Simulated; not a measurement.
# RePd2Y, r2SCAN: a self-consistent calculation at fixed positions

Program: an electronic-structure code (development build), plane waves with its own PAW datasets. The cell is a known structure type with other elements put in, then strained and with its atoms displaced. It was generated, and needn't be a real material.

## Input

Lengths are in Å, energies in eV and positions fractional. Keys for the starting density, mixing and convergence are left out.

```yaml
crystal:
  lattice:
    - [0.04152, 3.045789, 3.132792]
    - [3.239338, -0.056052, 3.230363]
    - [3.229877, 3.1339, -0.04659]
  atoms:
    - { symbol: Re, position: [0.024558, 0.998495, 0.99715] }
    - { symbol: Pd, position: [0.256809, 0.233111, 0.247762] }
    - { symbol: Pd, position: [0.733721, 0.755492, 0.760098] }
    - { symbol: "Y", position: [0.490696, 0.498313, 0.487855] }
kpoints:
  mp_grid: { grid: [5, 5, 5], shift: [0.5, 0.0, 0.5] }
magnetization:
  spin_polarized: false
scf:
  occupations: { method: fermi_dirac, width: 0.0354 }
  lower_state_search: "off"
hamiltonian:
  pseudopotentials: { kind: paw }
  xc: r2scan
basis:
  ecutwfc: 500
```

## Result

- Free energy: -28711.0595 eV per cell, -7177.7649 eV per atom (its zero depends on the PAW datasets)
- Energy extrapolated to zero smearing: -28711.0461 eV per cell
- Valence electrons: 62
- k-points at the start of the run: 63
- Spin: not polarised

Electrons near each atom are the smooth valence density's integral over a sphere (radii in Å: Re 1.40, Pd 1.40, Y 1.40). The spheres may overlap, only waves up to 11 Å⁻¹ are summed, and the values aren't ionic charges.

| Atom | Electrons |
|---|---|
| Re 1 | 13.64 |
| Pd 2 | 17.63 |
| Pd 3 | 17.64 |
| Y 4 | 9.25 |

Long-wave Fourier components of the smooth valence density, as its integral over the cell times exp(-iG·r), in electrons:

| h k l | d, Å | Re | Im |
|---|---|---|---|
| 0 1 0 | 3.732 | 5.35 | 0.09 |
| 0 0 1 | 3.719 | 4.51 | -0.36 |
| 1 1 1 | 3.644 | 2.43 | -2.24 |
| 1 0 0 | 3.581 | 1.36 | -1.94 |
| 0 1 1 | 3.213 | -9.89 | 0.47 |
| 1 1 0 | 3.202 | -10.1 | -2.51 |
| 1 0 1 | 3.115 | -10.1 | -0.55 |
| 1 2 1 | 2.287 | 26.9 | 1.23 |
| 0 1 -1 | 2.286 | 27.0 | 0.79 |
| 1 0 -1 | 2.250 | 26.3 | -0.08 |
| 1 1 2 | 2.249 | 26.3 | 0.43 |
| 1 -1 0 | 2.225 | 25.8 | -0.84 |
| 2 1 1 | 2.184 | 25.1 | 0.37 |
| 1 2 0 | 1.958 | 0.67 | -0.90 |

This state isn't known to be the ground state.
